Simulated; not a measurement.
# O4Os, a composed functional: a self-consistent calculation at fixed positions

Program: an electronic-structure code (development build), plane waves with its own PAW datasets. The cell is strained, with displaced atoms. It was generated, and needn't be a real material.

## Input

Lengths are in Å, energies in eV and positions fractional. Keys for the starting density, mixing and convergence are left out.

```yaml
crystal:
  lattice:
    - [0.089349, 4.578163, -0.036587]
    - [4.215919, -2.203488, 0.030708]
    - [2.175007, 0.077916, -4.063014]
  atoms:
    - { symbol: O, position: [0.338476, 0.270991, 0.069503] }
    - { symbol: O, position: [0.076738, 0.74131, 0.92886] }
    - { symbol: O, position: [0.902674, 0.216979, 0.685558] }
    - { symbol: O, position: [0.673096, 0.782167, 0.319016] }
    - { symbol: Os, position: [0.993253, 0.002934, 0.998234] }
kpoints:
  mp_grid: { grid: [3, 3, 3], shift: [0, 0, 0] }
magnetization:
  spin_polarized: false
scf:
  occupations: { method: fermi_dirac }
hamiltonian:
  pseudopotentials: { kind: paw }
  xc: { exchange: pbe, correlation: pbe, exx: { coeff: 0.069 } }
basis:
  ecutwfc: 420
```

## Result

The hybrid ran on the mesh above. Its free energy and density were then corrected to a 5×5×5 mesh, by adding the change that a PBE run showed between the two meshes.

- Free energy: -13647.3713 eV per cell, -2729.4743 eV per atom (its zero depends on the PAW datasets)
- Valence electrons: 40
- k-points at the start of the run: 14
- Spin: not polarised

Electrons near each atom are the smooth valence density's integral over a sphere (radii in Å: O 0.95, Os 1.40). The spheres may overlap, only waves up to 11 Å⁻¹ are summed, and the values aren't ionic charges.

| Atom | Electrons |
|---|---|
| O 1 | 5.79 |
| O 2 | 5.94 |
| O 3 | 5.96 |
| O 4 | 5.86 |
| Os 5 | 18.35 |

Long-wave Fourier components of the smooth valence density, as its integral over the cell times exp(-iG·r), in electrons:

| h k l | d, Å | Re | Im |
|---|---|---|---|
| 0 0 1 | 4.069 | 16.1 | 0.21 |
| 1 0 0 | 3.957 | 14.4 | 1.19 |
| 1 -1 0 | 3.862 | 14.6 | 2.06 |
| 0 1 1 | 3.785 | 13.5 | -0.03 |
| 0 1 0 | 3.761 | 11.6 | -0.16 |
| 1 0 1 | 3.300 | 10.9 | 0.46 |
| 1 -1 -1 | 3.185 | 10.4 | -0.03 |
| 1 -1 1 | 2.530 | 7.74 | -13.0 |
| 1 0 -1 | 2.526 | 7.56 | -13.7 |
| 1 1 1 | 2.434 | 7.07 | 14.8 |
| 1 -2 -1 | 2.345 | 5.87 | 14.3 |
| 0 1 2 | 2.296 | -5.48 | 0.36 |
| 2 -1 0 | 2.288 | -5.74 | 0.09 |
| 0 1 -1 | 2.280 | 1.88 | -0.39 |

This state isn't known to be the ground state.
